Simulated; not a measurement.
# Zn, PBE: a self-consistent calculation at fixed positions

Program: an electronic-structure code (development build), plane waves with its own PAW datasets. The cell is a known structure type with other elements put in, then strained and with its atoms displaced. It was generated, and needn't be a real material.

## Input

Lengths are in Å, energies in eV and positions fractional. Keys for the starting density, mixing and convergence are left out.

```yaml
crystal:
  lattice:
    - [-1.671835, 1.643315, 1.646363]
    - [1.693512, -1.622497, 1.647222]
    - [1.668222, 1.618884, -1.625545]
  atoms:
    - { symbol: Zn, position: [0.003596, 0.023652, 0.979915] }
kpoints:
  mp_grid: { grid: [8, 7, 8], shift: [0.5, 0.5, 0.5] }
magnetization:
  spin_polarized: false
scf:
  occupations: { method: gaussian, width: 0.2005 }
  lower_state_search: "off"
hamiltonian:
  pseudopotentials: { kind: paw }
  xc: pbe
basis:
  ecutwfc: 420
```

## Result

- Free energy: -3318.8888 eV per cell, -3318.8888 eV per atom (its zero depends on the PAW datasets)
- Energy extrapolated to zero smearing: -3318.8861 eV per cell
- Valence electrons: 12
- k-points at the start of the run: 224
- Spin: not polarised

Electrons near each atom are the smooth valence density's integral over a sphere (radii in Å: Zn 1.40). The spheres may overlap, only waves up to 11 Å⁻¹ are summed, and the values aren't ionic charges.

| Atom | Electrons |
|---|---|
| Zn 1 | 10.98 |

Long-wave Fourier components of the smooth valence density, as its integral over the cell times exp(-iG·r), in electrons:

| h k l | d, Å | Re | Im |
|---|---|---|---|
| 0 1 0 | 2.368 | 7.16 | -1.07 |
| 1 -1 0 | 2.344 | 7.13 | 0.90 |
| 0 0 1 | 2.338 | 7.11 | 0.90 |
| 1 0 -1 | 2.337 | 7.09 | -1.06 |
| 1 0 0 | 2.332 | 7.16 | -0.16 |
| 0 1 -1 | 2.303 | 6.82 | -1.92 |
| 1 -1 -1 | 1.681 | 5.48 | 0.00 |
| 1 1 -1 | 1.647 | 5.14 | -1.57 |
| 1 -1 1 | 1.631 | 5.15 | 1.33 |
| 0 1 1 | 1.369 | 4.37 | -0.10 |
| 1 -2 0 | 1.365 | 4.19 | 1.18 |
| 2 -1 -1 | 1.359 | 4.33 | -0.10 |
| 1 1 0 | 1.358 | 4.27 | -0.74 |
| 1 0 -2 | 1.351 | 4.14 | -1.17 |

This state isn't known to be the ground state.
